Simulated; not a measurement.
# Ni2P2Pr, PBE +U: a self-consistent calculation at fixed positions

Program: an electronic-structure code (development build), plane waves with its own PAW datasets. The cell matches entry 1538580 of the Crystallography Open Database, at 0.997 times its volume per atom.

## Input

Lengths are in Å, energies in eV and positions fractional. Keys for the starting density, mixing and convergence are left out.

```yaml
crystal:
  lattice:
    - [-1.97367976, 1.97367976, 4.74092661]
    - [1.97367976, -1.97367976, 4.74092661]
    - [1.97367976, 1.97367976, -4.74092661]
  atoms:
    - { symbol: Ni, position: [0.75, 0.25, 0.5], spin: 2.0 }
    - { symbol: Ni, position: [0.25, 0.75, 0.5], spin: 2.0 }
    - { symbol: P, position: [0.375, 0.375, 0.0] }
    - { symbol: P, position: [0.625, 0.625, 0.0] }
    - { symbol: Pr, position: [0.0, 0.0, 0.0], spin: 2.0 }
kpoints:
  mp_grid: { grid: [5, 5, 6], shift: [0.0, 0.0, 0.5] }
magnetization:
  spin_polarized: true
scf:
  occupations: { method: fermi_dirac }
hamiltonian:
  pseudopotentials: { kind: paw }
  xc: pbe
  hubbard:
    projectors: all-electron-ortho-atomic
    sites:
      - { species: Ni, l: d, u_eff: 1.48 }
      - { species: Pr, l: f, u_eff: 4.54 }
basis:
  ecutwfc: 420
```

## Result

- Free energy: -20128.3149 eV per cell, -4025.6630 eV per atom (its zero depends on the PAW datasets)
- Energy extrapolated to zero smearing: -20128.2869 eV per cell
- Valence electrons: 59
- k-points at the start of the run: 45
- Spin: collinear
- Total spin moment of the cell: about 2.0 μB

Electrons near each atom are the smooth valence density's integral over a sphere (radii in Å: Ni 1.38, P 1.39, Pr 1.40). The spheres may overlap, only waves up to 11 Å⁻¹ are summed, and the values aren't ionic charges. The spin moments are the program's own, from other spheres that don't overlap.

| Atom | Electrons | Spin moment, μB |
|---|---|---|
| Ni 1 | 18.09 | -0.02 |
| Ni 2 | 18.09 | -0.02 |
| P 3 | 4.93 | -0.01 |
| P 4 | 4.93 | -0.01 |
| Pr 5 | 10.51 | 1.98 |

Long-wave Fourier components of the smooth valence density, as its integral over the cell times exp(-iG·r), in electrons:

| h k l | d, Å | Re | Im |
|---|---|---|---|
| 1 1 -1 | 4.741 | -23.0 | 0.00 |
| 0 1 0 | 3.644 | 3.59 | 0.00 |
| 0 1 -1 | 3.644 | 3.59 | 0.00 |
| 1 0 0 | 3.644 | 3.59 | 0.00 |
| 1 0 -1 | 3.644 | 3.59 | 0.00 |
| 0 0 1 | 2.791 | -18.4 | 0.00 |
| 1 -1 0 | 2.791 | -18.5 | 0.00 |
| 1 2 -2 | 2.467 | 5.44 | 0.00 |
| 1 2 -1 | 2.467 | 5.44 | 0.00 |
| 2 1 -2 | 2.467 | 5.44 | 0.00 |
| 2 1 -1 | 2.467 | 5.44 | 0.00 |
| 0 2 -1 | 2.405 | 27.9 | 0.00 |
| 1 1 0 | 2.405 | 27.9 | 0.00 |
| 1 1 -2 | 2.405 | 27.9 | 0.00 |

This state isn't known to be the ground state. An open f shell has many self-consistent states, and a run often ends in a higher one.
